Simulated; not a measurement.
# In5IrYb, PBE: a self-consistent calculation at fixed positions

Program: an electronic-structure code (development build), plane waves with its own PAW datasets. The cell matches entry 7222791 of the Crystallography Open Database, at 1.039 times its volume per atom.

## Input

Lengths are in Å, energies in eV and positions fractional. Keys for the starting density, mixing and convergence are left out.

```yaml
crystal:
  lattice:
    - [4.67847, 0.0, 0.0]
    - [0.0, 4.67847, 0.0]
    - [0.0, 0.0, 7.49643]
  atoms:
    - { symbol: In, position: [0.5, 0.5, 0.0] }
    - { symbol: Ir, position: [0.0, 0.0, 0.5] }
    - { symbol: In, position: [0.5, 0.0, 0.29974] }
    - { symbol: In, position: [0.0, 0.5, 0.29974] }
    - { symbol: In, position: [0.5, 0.0, 0.70026] }
    - { symbol: In, position: [0.0, 0.5, 0.70026] }
    - { symbol: Yb, position: [0.0, 0.0, 0.0] }
kpoints:
  mp_grid: { grid: [4, 4, 3], shift: [0.5, 0.5, 0.5] }
magnetization:
  spin_polarized: false
scf:
  occupations: { method: fermi_dirac }
  lower_state_search: "off"
hamiltonian:
  pseudopotentials: { kind: paw }
  xc: pbe
basis:
  ecutwfc: 420
```

## Result

- Free energy: -53721.9901 eV per cell, -7674.5700 eV per atom (its zero depends on the PAW datasets)
- Energy extrapolated to zero smearing: -53721.9129 eV per cell
- Valence electrons: 106
- k-points at the start of the run: 6
- Spin: not polarised

Electrons near each atom are the smooth valence density's integral over a sphere (radii in Å: In 1.40, Ir 1.40, Yb 1.40). The spheres may overlap, only waves up to 11 Å⁻¹ are summed, and the values aren't ionic charges.

| Atom | Electrons |
|---|---|
| In 1 | 11.48 |
| Ir 2 | 15.99 |
| In 3 | 11.52 |
| In 4 | 11.52 |
| In 5 | 11.52 |
| In 6 | 11.52 |
| Yb 7 | 22.06 |

Long-wave Fourier components of the smooth valence density, as the integral over the cell of the density times exp(-iG·r), in electrons:

| h k l | d, Å | Re | Im |
|---|---|---|---|
| 0 0 1 | 7.496 | 4.01 | 0.00 |
| 0 1 0 | 4.678 | 23.5 | 0.00 |
| 1 0 0 | 4.678 | 23.5 | 0.00 |
| 0 1 1 | 3.969 | -2.95 | 0.00 |
| 0 1 -1 | 3.969 | -2.95 | 0.00 |
| 1 0 1 | 3.969 | -2.95 | 0.00 |
| 1 0 -1 | 3.969 | -2.95 | 0.00 |
| 0 0 2 | 3.748 | 10.4 | 0.00 |
| 1 1 0 | 3.308 | 3.62 | 0.00 |
| 1 -1 0 | 3.308 | 3.62 | 0.00 |
| 1 1 1 | 3.027 | 23.3 | 0.00 |
| 1 1 -1 | 3.027 | 23.3 | 0.00 |
| 1 -1 1 | 3.027 | 23.3 | 0.00 |
| 1 -1 -1 | 3.027 | 23.3 | 0.00 |

This state isn't known to be the ground state.
